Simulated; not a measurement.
# Ba2I2Cl2, PBE: a self-consistent calculation at fixed positions

Program: an electronic-structure code (development build), plane waves with its own PAW datasets. The cell is disordered. It was generated, and needn't be a real material.

## Input

Lengths are in Å, energies in eV and positions fractional. Keys for the starting density, mixing and convergence are left out.

```yaml
crystal:
  lattice:
    - [5.398723, -1.001693, -0.047632]
    - [1.356909, 6.55141, -0.499517]
    - [-1.460886, -0.679507, 5.766742]
  atoms:
    - { symbol: Ba, position: [0.635027, 0.647858, 0.198969] }
    - { symbol: Ba, position: [0.047599, 0.840357, 0.825372] }
    - { symbol: I, position: [0.538524, 0.16028, 0.82378] }
    - { symbol: I, position: [0.140435, 0.32994, 0.1844] }
    - { symbol: Cl, position: [0.455522, 0.496782, 0.621694] }
    - { symbol: Cl, position: [0.912686, 0.112741, 0.42813] }
kpoints:
  mp_grid: { grid: [4, 3, 3], shift: [0.0, 0.0, 0.0] }
magnetization:
  spin_polarized: false
scf:
  occupations: { method: fermi_dirac }
  lower_state_search: "off"
hamiltonian:
  pseudopotentials: { kind: paw }
  xc: pbe
basis:
  ecutwfc: 420
```

## Result

- Free energy: -29090.6344 eV per cell, -4848.4391 eV per atom (its zero depends on the PAW datasets)
- Energy extrapolated to zero smearing: -29090.6332 eV per cell
- Valence electrons: 68
- k-points at the start of the run: 19
- Spin: not polarised

Electrons near each atom are the smooth valence density's integral over a sphere (radii in Å: Ba 1.40, I 1.40, Cl 1.28). The spheres may overlap, only waves up to 11 Å⁻¹ are summed, and the values aren't ionic charges.

| Atom | Electrons |
|---|---|
| Ba 1 | 7.34 |
| Ba 2 | 7.33 |
| I 3 | 15.15 |
| I 4 | 15.16 |
| Cl 5 | 6.25 |
| Cl 6 | 6.20 |

Long-wave Fourier components of the smooth valence density, as its integral over the cell times exp(-iG·r), in electrons:

| h k l | d, Å | Re | Im |
|---|---|---|---|
| 0 1 0 | 6.523 | -1.04 | -17.9 |
| 0 0 1 | 5.670 | 8.17 | 0.88 |
| 1 0 0 | 5.344 | -3.50 | -3.05 |
| 0 1 -1 | 4.879 | 3.20 | -16.5 |
| 1 0 -1 | 4.427 | 2.86 | 12.6 |
| 1 -1 0 | 4.203 | 8.70 | 4.53 |
| 1 1 0 | 4.068 | -3.92 | 8.55 |
| 1 1 -1 | 3.959 | 8.48 | -9.20 |
| 0 1 1 | 3.857 | -0.96 | 8.65 |
| 1 0 1 | 3.509 | -5.82 | -17.7 |
| 1 -1 -1 | 3.425 | -25.6 | 6.52 |
| 1 -1 1 | 3.329 | 16.8 | -16.8 |
| 0 2 0 | 3.261 | -8.29 | -4.76 |
| 0 2 -1 | 3.164 | -17.2 | 0.00 |

This state isn't known to be the ground state.
